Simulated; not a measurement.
# Dy4In2Ge4, PBE +U: a self-consistent calculation at fixed positions

Program: an electronic-structure code (development build), plane waves with its own PAW datasets. The cell is a known structure type with other elements put in, then strained and with its atoms displaced. It was generated, and needn't be a real material.

## Input

Lengths are in Å, energies in eV and positions fractional. Keys for the starting density, mixing and convergence are left out.

```yaml
crystal:
  lattice:
    - [7.318708, 0.186657, 0.007159]
    - [0.186657, 7.466935, -0.072865]
    - [0.004135, -0.042091, 4.312609]
  atoms:
    - { symbol: Dy, position: [0.220136, 0.64414, 0.514879] }
    - { symbol: Dy, position: [0.295179, 0.182387, 0.513738] }
    - { symbol: Dy, position: [0.876625, 0.286703, 0.499209] }
    - { symbol: Dy, position: [0.693268, 0.8017, 0.45487] }
    - { symbol: In, position: [0.005248, 0.998463, 0.961376] }
    - { symbol: In, position: [0.488631, 0.480431, 0.972675] }
    - { symbol: Ge, position: [0.368325, 0.886663, 0.980217] }
    - { symbol: Ge, position: [0.143541, 0.381729, 0.059559] }
    - { symbol: Ge, position: [0.566039, 0.086282, 0.961819] }
    - { symbol: Ge, position: [0.85284, 0.635302, 0.014963] }
kpoints:
  mp_grid: { grid: [3, 3, 4], shift: [0.0, 0.0, 0.5] }
magnetization:
  spin_polarized: false
scf:
  occupations: { method: gaussian, width: 0.0783 }
hamiltonian:
  pseudopotentials: { kind: paw }
  xc: pbe
  hubbard:
    projectors: all-electron-ortho-atomic
    sites: [{ species: Dy, l: f, u_eff: 3.2 }]
basis:
  ecutwfc: 420
```

## Result

- Free energy: -70779.8467 eV per cell, -7077.9847 eV per atom (its zero depends on the PAW datasets)
- Energy extrapolated to zero smearing: -70779.8384 eV per cell
- Valence electrons: 162
- k-points at the start of the run: 18
- Spin: not polarised

Electrons near each atom are the smooth valence density's integral over a sphere (radii in Å: Dy 1.40, In 1.40, Ge 1.40). The spheres may overlap, only waves up to 11 Å⁻¹ are summed, and the values aren't ionic charges.

| Atom | Electrons |
|---|---|
| Dy 1 | 17.95 |
| Dy 2 | 18.07 |
| Dy 3 | 17.91 |
| Dy 4 | 18.03 |
| In 5 | 11.52 |
| In 6 | 11.51 |
| Ge 7 | 13.28 |
| Ge 8 | 13.14 |
| Ge 9 | 13.20 |
| Ge 10 | 12.98 |

Eigenvalues of the Hubbard occupation matrices (for one spin):

- Dy 1 4f: 0.00 0.01 0.91 0.99 0.99 0.99 1.00
- Dy 2 4f: 0.01 0.01 0.92 0.97 0.98 0.99 0.99
- Dy 3 4f: 0.00 0.01 0.93 0.99 0.99 0.99 1.00
- Dy 4 4f: 0.00 0.01 0.90 0.98 0.98 0.99 1.00

Long-wave Fourier components of the smooth valence density, as its integral over the cell times exp(-iG·r), in electrons:

| h k l | d, Å | Re | Im |
|---|---|---|---|
| 0 1 0 | 7.459 | 0.83 | -1.29 |
| 1 0 0 | 7.312 | 0.16 | -10.9 |
| 1 1 0 | 5.358 | -24.4 | -3.99 |
| 1 -1 0 | 5.094 | -2.87 | 12.5 |
| 0 0 1 | 4.312 | 2.04 | 1.24 |
| 0 1 -1 | 3.765 | 1.84 | -1.23 |
| 0 2 0 | 3.729 | -13.8 | -6.25 |
| 1 0 1 | 3.719 | -4.19 | -3.46 |
| 1 0 -1 | 3.710 | -12.7 | 5.51 |
| 0 1 1 | 3.702 | 6.98 | 10.5 |
| 2 0 0 | 3.656 | -17.6 | 10.7 |
| 1 2 0 | 3.392 | -15.8 | -7.05 |
| 1 1 -1 | 3.379 | 2.28 | -6.29 |
| 2 1 0 | 3.350 | 16.3 | -14.7 |

This state isn't known to be the ground state.
